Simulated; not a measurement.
# NaF, PBE: a self-consistent calculation at fixed positions

Program: an electronic-structure code (development build), plane waves with its own PAW datasets. The cell matches entry 9007458 of the Crystallography Open Database, at 0.963 times its volume per atom.

## Input

Lengths are in Å, energies in eV and positions fractional. Keys for the starting density, mixing and convergence are left out.

```yaml
crystal:
  lattice:
    - [0.0, 2.29100034, 2.29100034]
    - [2.29100034, 0.0, 2.29100034]
    - [2.29100034, 2.29100034, 0.0]
  atoms:
    - { symbol: Na, position: [0.0, 0.0, 0.0] }
    - { symbol: F, position: [0.5, 0.5, 0.5] }
kpoints:
  mp_grid: { grid: [7, 7, 7], shift: [0.0, 0.0, 0.0] }
magnetization:
  spin_polarized: true
scf:
  occupations: { method: cold, width: 0.2831 }
hamiltonian:
  pseudopotentials: { kind: paw }
  xc: pbe
basis:
  ecutwfc: 420
```

## Result

- Free energy: -2297.4083 eV per cell, -1148.7042 eV per atom (its zero depends on the PAW datasets)
- Energy extrapolated to zero smearing: -2297.4083 eV per cell
- Valence electrons: 16
- k-points at the start of the run: 20
- Spin: collinear, with every site's spin moment under 0.01 μB

Electrons near each atom are the smooth valence density's integral over a sphere (radii in Å: Na 1.40, F 0.96). The spheres may overlap, only waves up to 11 Å⁻¹ are summed, and the values aren't ionic charges.

| Atom | Electrons |
|---|---|
| Na 1 | 8.50 |
| F 2 | 6.73 |

Long-wave Fourier components of the smooth valence density, as its integral over the cell times exp(-iG·r), in electrons:

| h k l | d, Å | Re | Im |
|---|---|---|---|
| 0 0 1 | 2.645 | 1.17 | 0.00 |
| 0 1 0 | 2.645 | 1.17 | 0.00 |
| 1 0 0 | 2.645 | 1.17 | 0.00 |
| 1 1 1 | 2.645 | 1.17 | 0.00 |
| 0 1 1 | 2.291 | 10.5 | 0.00 |
| 1 0 1 | 2.291 | 10.5 | 0.00 |
| 1 1 0 | 2.291 | 10.5 | 0.00 |
| 0 1 -1 | 1.620 | 7.37 | 0.00 |
| 1 0 -1 | 1.620 | 7.37 | 0.00 |
| 1 1 2 | 1.620 | 7.37 | 0.00 |
| 1 2 1 | 1.620 | 7.37 | 0.00 |
| 1 -1 0 | 1.620 | 7.37 | 0.00 |
| 2 1 1 | 1.620 | 7.37 | 0.00 |
| 1 1 -1 | 1.381 | 1.30 | 0.00 |

This state isn't known to be the ground state.
